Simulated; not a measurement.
# CuBaNa2O2, r2SCAN with spin-orbit coupling: a self-consistent calculation at fixed positions

Program: an electronic-structure code (development build), plane waves with its own PAW datasets. The cell is a known structure type with other elements put in, at an estimated volume. It was generated, and needn't be a real material.

## Input

Lengths are in Å, energies in eV and positions fractional. Keys for the starting density, mixing and convergence are left out.

```yaml
crystal:
  lattice:
    - [0.0, 4.353346, 0.0]
    - [4.353346, 0.0, 0.0]
    - [2.176673, 2.176673, -5.478656]
  atoms:
    - { symbol: Cu, position: [0.0, 0.0, 0.0], spin: 1, spin_axis: [0.34637, 0.34637, -0.87181] }
    - { symbol: Ba, position: [0.581, 0.581, 0.838] }
    - { symbol: Na, position: [0.266, 0.766, 0.468] }
    - { symbol: Na, position: [0.766, 0.266, 0.468] }
    - { symbol: O, position: [0.833, 0.833, 0.334] }
    - { symbol: O, position: [0.159, 0.159, 0.682] }
kpoints:
  mp_grid: { grid: [5, 5, 4], shift: [0.5, 0.5, 0.0] }
magnetization:
  noncollinear: true
  spin_orbit: true
scf:
  occupations: { method: gaussian, width: 0.0209 }
hamiltonian:
  pseudopotentials: { kind: paw_fr }
  xc: r2scan
basis:
  ecutwfc: 500
```

## Result

- Free energy: -16696.2565 eV per cell, -2782.7094 eV per atom (its zero depends on the PAW datasets)
- Energy extrapolated to zero smearing: -16696.2563 eV per cell
- Valence electrons: 59
- k-points at the start of the run: 55
- Spin: spinor wavefunctions
- Total spin moment of the cell: about (0.3, 0.3, -0.8) μB

Electrons near each atom are the smooth valence density's integral over a sphere (radii in Å: Cu 1.40, Ba 1.40, Na 1.40, O 0.95). The spheres may overlap, only waves up to 11 Å⁻¹ are summed, and the values aren't ionic charges. The spin moments are the program's own, under a smooth weight round each atom that overlaps its neighbours', so an atom can show some of a neighbour's spin and they needn't add up to the total.

| Atom | Electrons | Spin moment (x, y, z), μB |
|---|---|---|
| Cu 1 | 19.42 | 0.02, 0.02, -0.04 |
| Ba 2 | 7.45 | 0.04, 0.04, -0.11 |
| Na 3 | 8.48 | 0.01, 0.01, -0.02 |
| Na 4 | 8.48 | 0.01, 0.01, -0.02 |
| O 5 | 5.68 | 0.01, 0.01, -0.03 |
| O 6 | 5.69 | 0.02, 0.02, -0.05 |

Long-wave Fourier components of the smooth valence density, as its integral over the cell times exp(-iG·r), in electrons:

| h k l | d, Å | Re | Im |
|---|---|---|---|
| 0 0 1 | 5.479 | 0.19 | 2.96 |
| 0 1 0 | 4.046 | 17.2 | 2.75 |
| 0 1 1 | 4.046 | 17.2 | -2.75 |
| 1 0 0 | 4.046 | 17.2 | 2.75 |
| 1 0 1 | 4.046 | 17.2 | -2.75 |
| 1 1 1 | 3.078 | 13.9 | 0.00 |
| 1 -1 0 | 3.078 | 13.9 | 0.00 |
| 0 1 2 | 2.798 | 5.26 | -2.35 |
| 0 1 -1 | 2.798 | 5.26 | 2.35 |
| 1 0 2 | 2.798 | 5.26 | -2.35 |
| 1 0 -1 | 2.798 | 5.26 | 2.35 |
| 0 0 2 | 2.739 | 19.8 | 8.18 |
| 1 1 0 | 2.684 | 23.6 | -5.06 |
| 1 1 2 | 2.684 | 23.6 | 5.06 |

This state isn't known to be the ground state.
